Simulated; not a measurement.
# Ag2Be4, HSE06: a self-consistent calculation at fixed positions

Program: an electronic-structure code (development build), plane waves with its own PAW datasets. The cell is strained, with displaced atoms. It was generated, and needn't be a real material.

## Input

Lengths are in Å, energies in eV and positions fractional. Keys for the starting density, mixing and convergence are left out.

```yaml
crystal:
  lattice:
    - [0.003316, 3.206054, 3.288347]
    - [3.24209, 0.060773, 3.23089]
    - [3.300863, 3.20737, 0.002]
  atoms:
    - { symbol: Ag, position: [0.024119, 0.905046, 0.011397] }
    - { symbol: Ag, position: [0.247294, 0.215024, 0.299959] }
    - { symbol: Be, position: [0.613225, 0.595728, 0.636421] }
    - { symbol: Be, position: [0.150356, 0.648906, 0.608868] }
    - { symbol: Be, position: [0.660642, 0.531192, 0.181528] }
    - { symbol: Be, position: [0.697841, 0.104258, 0.581967] }
kpoints:
  mp_grid: { grid: [3, 3, 3], shift: [0, 0, 0] }
magnetization:
  spin_polarized: false
scf:
  occupations: { method: fermi_dirac }
hamiltonian:
  pseudopotentials: { kind: paw }
  xc: hse06
basis:
  ecutwfc: 420
```

## Result

The hybrid ran on the mesh above. Its free energy and density were then corrected to a 5×5×5 mesh, by adding the change that a PBE run showed between the two meshes.

- Free energy: -15557.6115 eV per cell, -2592.9352 eV per atom (its zero depends on the PAW datasets)
- Valence electrons: 46
- k-points at the start of the run: 14
- Spin: not polarised

Electrons near each atom are the smooth valence density's integral over a sphere (radii in Å: Ag 1.40, Be 1.31). The spheres may overlap, only waves up to 11 Å⁻¹ are summed, and the values aren't ionic charges.

| Atom | Electrons |
|---|---|
| Ag 1 | 18.36 |
| Ag 2 | 18.40 |
| Be 3 | 2.08 |
| Be 4 | 2.17 |
| Be 5 | 2.11 |
| Be 6 | 2.21 |

Long-wave Fourier components of the smooth valence density, as its integral over the cell times exp(-iG·r), in electrons:

| h k l | d, Å | Re | Im |
|---|---|---|---|
| 1 1 1 | 3.761 | 12.9 | 18.7 |
| 0 0 1 | 3.756 | 8.13 | -13.9 |
| 1 0 0 | 3.754 | 13.6 | -15.1 |
| 0 1 0 | 3.666 | 13.5 | -5.06 |
| 0 1 1 | 3.269 | -2.17 | 7.94 |
| 1 1 0 | 3.258 | 0.07 | 2.64 |
| 1 0 1 | 3.175 | 0.59 | 0.81 |
| 1 0 -1 | 2.328 | 19.5 | 2.30 |
| 1 1 2 | 2.300 | 18.7 | -0.74 |
| 2 1 1 | 2.296 | 19.6 | 1.43 |
| 1 2 1 | 2.288 | 15.3 | 9.48 |
| 1 -1 0 | 2.256 | 16.6 | -8.64 |
| 0 1 -1 | 2.253 | 16.1 | 10.8 |
| 0 1 2 | 1.982 | 10.7 | 11.1 |

This state isn't known to be the ground state.
